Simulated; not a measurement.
# BO, PBE: a self-consistent calculation at fixed positions

Program: an electronic-structure code (development build), plane waves with its own PAW datasets. The system is an isolated atom, molecule or cluster in a periodic box.

## Input

Lengths are in Å, energies in eV and positions fractional. Keys for the starting density, mixing and convergence are left out.

```yaml
crystal:
  lattice:
    - [8.231676, 0.0, 0.0]
    - [0.0, 8.514554, 0.0]
    - [0.0, 0.0, 6.985743]
  atoms:
    - { symbol: B, position: [0.549349, 0.157101, 0.98067] }
    - { symbol: O, position: [0.438529, 0.062621, 0.064172] }
kpoints:
  mp_grid: { grid: [1, 1, 1], shift: [0.0, 0.0, 0.0] }
magnetization:
  spin_polarized: false
scf:
  occupations: { method: fermi_dirac }
  lower_state_search: "off"
hamiltonian:
  pseudopotentials: { kind: paw }
  xc: pbe
basis:
  ecutwfc: 420
```

## Result

- Free energy: -719.4346 eV per cell, -359.7173 eV per atom (its zero depends on the PAW datasets)
- Energy extrapolated to zero smearing: -719.3652 eV per cell
- Valence electrons: 9
- k-points at the start of the run: 1
- Spin: not polarised

Electrons near each atom are the smooth valence density's integral over a sphere (radii in Å: B 1.15, O 0.95). The spheres may overlap, only waves up to 11 Å⁻¹ are summed, and the values aren't ionic charges.

| Atom | Electrons |
|---|---|
| B 1 | 3.08 |
| O 2 | 5.61 |

Long-wave Fourier components of the smooth valence density, as its integral over the cell times exp(-iG·r), in electrons:

| h k l | d, Å | Re | Im |
|---|---|---|---|
| 0 1 0 | 8.515 | 6.89 | -4.29 |
| 1 0 0 | 8.232 | -7.82 | -1.56 |
| 0 0 1 | 6.986 | 7.66 | -2.05 |
| 1 1 0 | 5.918 | -6.34 | 2.06 |
| 1 -1 0 | 5.918 | -5.73 | -5.36 |
| 0 1 1 | 5.401 | 5.24 | -5.57 |
| 0 1 -1 | 5.401 | 6.55 | -1.74 |
| 1 0 1 | 5.326 | -7.58 | 0.47 |
| 1 0 -1 | 5.326 | -5.78 | -3.17 |
| 1 1 1 | 4.516 | -5.60 | 3.81 |
| 1 1 -1 | 4.516 | -5.29 | -0.33 |
| 1 -1 1 | 4.516 | -6.24 | -3.27 |
| 1 -1 -1 | 4.516 | -3.56 | -5.91 |
| 0 2 0 | 4.257 | 3.04 | -5.31 |

This state isn't known to be the ground state.
